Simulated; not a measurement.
# K2NiO2, PBE +U: a self-consistent calculation at fixed positions

Program: an electronic-structure code (development build), plane waves with its own PAW datasets. The cell is strained, with displaced atoms. It was generated, and needn't be a real material.

## Input

Lengths are in Å, energies in eV and positions fractional. Keys for the starting density, mixing and convergence are left out.

```yaml
crystal:
  lattice:
    - [-0.034211, 3.965382, -0.018969]
    - [4.00291, -0.034211, 0.014019]
    - [1.961583, 1.996389, -6.511594]
  atoms:
    - { symbol: K, position: [0.666528, 0.662423, 0.687166] }
    - { symbol: K, position: [0.347577, 0.344654, 0.318166] }
    - { symbol: Ni, position: [0.982842, 0.007248, 0.008113] }
    - { symbol: O, position: [0.861149, 0.862958, 0.260279] }
    - { symbol: O, position: [0.130148, 0.121451, 0.738571] }
kpoints:
  mp_grid: { grid: [5, 5, 3], shift: [0.0, 0.0, 0.0] }
magnetization:
  spin_polarized: true
scf:
  occupations: { method: fermi_dirac }
hamiltonian:
  pseudopotentials: { kind: paw }
  xc: pbe
  hubbard:
    projectors: all-electron-ortho-atomic
    sites: [{ species: Ni, l: d, u_eff: 3.04 }]
basis:
  ecutwfc: 420
```

## Result

- Free energy: -10049.7595 eV per cell, -2009.9519 eV per atom (its zero depends on the PAW datasets)
- Energy extrapolated to zero smearing: -10049.7595 eV per cell
- Valence electrons: 48
- k-points at the start of the run: 38
- Spin: collinear
- Total spin moment of the cell: about 2.0 μB

Electrons near each atom are the smooth valence density's integral over a sphere (radii in Å: K 1.40, Ni 1.38, O 0.95). The spheres may overlap, only waves up to 11 Å⁻¹ are summed, and the values aren't ionic charges. The spin moments are the program's own, from other spheres that don't overlap.

| Atom | Electrons | Spin moment, μB |
|---|---|---|
| K 1 | 7.86 | 0.00 |
| K 2 | 7.86 | 0.00 |
| Ni 3 | 18.58 | 1.25 |
| O 4 | 5.69 | 0.26 |
| O 5 | 5.60 | 0.26 |

Eigenvalues of the Hubbard occupation matrices (spin up; spin down):

- Ni 3 3d: 0.87 1.00 1.00 1.00 1.00; 0.36 0.36 0.83 0.99 0.99

Long-wave Fourier components of the smooth valence density, as its integral over the cell times exp(-iG·r), in electrons:

| h k l | d, Å | Re | Im |
|---|---|---|---|
| 0 0 1 | 6.509 | 9.81 | -0.72 |
| 0 1 0 | 3.833 | 15.3 | -0.19 |
| 0 1 1 | 3.818 | 15.0 | -0.80 |
| 1 0 1 | 3.803 | 15.3 | 1.49 |
| 1 0 0 | 3.783 | 15.0 | 2.06 |
| 0 0 2 | 3.254 | -2.99 | -1.27 |
| 0 1 -1 | 2.952 | 16.3 | -0.30 |
| 1 0 2 | 2.941 | 16.3 | -0.92 |
| 0 1 2 | 2.932 | 16.0 | -2.90 |
| 1 0 -1 | 2.913 | 15.8 | 1.67 |
| 1 -1 0 | 2.841 | 31.2 | 1.59 |
| 1 1 1 | 2.793 | 30.9 | 0.05 |
| 1 -1 1 | 2.615 | 8.56 | 1.41 |
| 1 -1 -1 | 2.593 | 7.74 | 2.58 |

This state isn't known to be the ground state.
